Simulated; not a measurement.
# RhHf, r2SCAN: a self-consistent calculation at fixed positions

Program: an electronic-structure code (development build), plane waves with its own PAW datasets. The cell matches entry 1522742 of the Crystallography Open Database, at 1.028 times its volume per atom.

## Input

Lengths are in Å, energies in eV and positions fractional. Keys for the starting density, mixing and convergence are left out.

```yaml
crystal:
  lattice:
    - [3.25684576, 0.0, 0.0]
    - [0.0, 3.25684576, 0.0]
    - [0.0, 0.0, 3.25684576]
  atoms:
    - { symbol: Rh, position: [0.5, 0.5, 0.5] }
    - { symbol: Hf, position: [0.0, 0.0, 0.0] }
kpoints:
  mp_grid: { grid: [6, 6, 6], shift: [0.5, 0.5, 0.5] }
magnetization:
  spin_polarized: false
scf:
  occupations: { method: gaussian, width: 0.0208 }
  lower_state_search: "off"
hamiltonian:
  pseudopotentials: { kind: paw }
  xc: r2scan
basis:
  ecutwfc: 500
```

## Result

- Free energy: -22150.0190 eV per cell, -11075.0095 eV per atom (its zero depends on the PAW datasets)
- Energy extrapolated to zero smearing: -22150.0185 eV per cell
- Valence electrons: 43
- k-points at the start of the run: 10
- Spin: not polarised

Electrons near each atom are the smooth valence density's integral over a sphere (radii in Å: Rh 1.40, Hf 1.40). The spheres may overlap, only waves up to 11 Å⁻¹ are summed, and the values aren't ionic charges.

| Atom | Electrons |
|---|---|
| Rh 1 | 16.43 |
| Hf 2 | 24.02 |

Long-wave Fourier components of the smooth valence density, as its integral over the cell times exp(-iG·r), in electrons:

| h k l | d, Å | Re | Im |
|---|---|---|---|
| 0 0 1 | 3.257 | 6.81 | 0.00 |
| 0 1 0 | 3.257 | 6.81 | 0.00 |
| 1 0 0 | 3.257 | 6.81 | 0.00 |
| 0 1 1 | 2.303 | 22.2 | 0.00 |
| 0 1 -1 | 2.303 | 22.2 | 0.00 |
| 1 0 1 | 2.303 | 22.2 | 0.00 |
| 1 0 -1 | 2.303 | 22.2 | 0.00 |
| 1 1 0 | 2.303 | 22.2 | 0.00 |
| 1 -1 0 | 2.303 | 22.2 | 0.00 |
| 1 1 1 | 1.880 | 5.34 | 0.00 |
| 1 1 -1 | 1.880 | 5.34 | 0.00 |
| 1 -1 1 | 1.880 | 5.34 | 0.00 |
| 1 -1 -1 | 1.880 | 5.34 | 0.00 |
| 0 0 2 | 1.628 | 13.6 | 0.00 |

This state isn't known to be the ground state.
